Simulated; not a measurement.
# Pb2Ti2O6, PBE +U: a self-consistent calculation at fixed positions

Program: an electronic-structure code (development build), plane waves with its own PAW datasets. The cell matches entry 2107525 of the Crystallography Open Database, at 1.004 times its volume per atom.

## Input

Lengths are in Å, energies in eV and positions fractional. Keys for the starting density, mixing and convergence are left out.

```yaml
crystal:
  lattice:
    - [7.87689285, 0.0, 0.0]
    - [0.0, 3.93844642, 0.0]
    - [0.0, 0.0, 4.07300175]
  atoms:
    - { symbol: Pb, position: [0.0, 0.0, 0.0] }
    - { symbol: Pb, position: [0.5, 0.0, 0.0] }
    - { symbol: Ti, position: [0.25, 0.5, 0.5284] }
    - { symbol: Ti, position: [0.75, 0.5, 0.5284] }
    - { symbol: O, position: [0.25, 0.5, 0.084] }
    - { symbol: O, position: [0.75, 0.5, 0.084] }
    - { symbol: O, position: [0.25, 0.0, 0.582] }
    - { symbol: O, position: [0.75, 0.0, 0.582] }
    - { symbol: O, position: [0.0, 0.5, 0.582] }
    - { symbol: O, position: [0.5, 0.5, 0.582] }
kpoints:
  mp_grid: { grid: [3, 5, 5], shift: [0.0, 0.0, 0.0] }
magnetization:
  spin_polarized: true
scf:
  occupations: { method: fermi_dirac }
hamiltonian:
  pseudopotentials: { kind: paw }
  xc: pbe
  hubbard:
    projectors: all-electron-ortho-atomic
    sites: [{ species: Ti, l: d, u_eff: 4.8 }]
basis:
  ecutwfc: 420
```

## Result

- Free energy: -32216.7021 eV per cell, -3221.6702 eV per atom (its zero depends on the PAW datasets)
- Energy extrapolated to zero smearing: -32216.7021 eV per cell
- Valence electrons: 88
- k-points at the start of the run: 18
- Spin: collinear, with every site's spin moment under 0.01 μB

Electrons near each atom are the smooth valence density's integral over a sphere (radii in Å: Pb 1.40, Ti 1.40, O 0.95). The spheres may overlap, only waves up to 11 Å⁻¹ are summed, and the values aren't ionic charges.

| Atom | Electrons |
|---|---|
| Pb 1 | 11.80 |
| Pb 2 | 11.80 |
| Ti 3 | 11.81 |
| Ti 4 | 11.81 |
| O 5 | 5.71 |
| O 6 | 5.71 |
| O 7 | 5.72 |
| O 8 | 5.72 |
| O 9 | 5.72 |
| O 10 | 5.72 |

Long-wave Fourier components of the smooth valence density, as its integral over the cell times exp(-iG·r), in electrons:

| h k l | d, Å | Re | Im |
|---|---|---|---|
| 0 0 1 | 4.073 | -7.04 | 7.97 |
| 2 0 0 | 3.938 | -8.54 | 0.00 |
| 0 1 0 | 3.938 | -8.54 | 0.00 |
| 2 0 1 | 2.831 | 19.8 | 1.99 |
| 2 0 -1 | 2.831 | 19.8 | -1.99 |
| 0 1 1 | 2.831 | 19.8 | 1.99 |
| 0 1 -1 | 2.831 | 19.8 | -1.99 |
| 2 1 0 | 2.785 | 18.5 | 0.00 |
| 2 -1 0 | 2.785 | 18.5 | 0.00 |
| 2 1 1 | 2.299 | 18.6 | -8.89 |
| 2 1 -1 | 2.299 | 18.6 | 8.89 |
| 2 -1 1 | 2.299 | 18.6 | -8.89 |
| 2 -1 -1 | 2.299 | 18.6 | 8.89 |
| 0 0 2 | 2.037 | 27.4 | -19.6 |

This state isn't known to be the ground state.
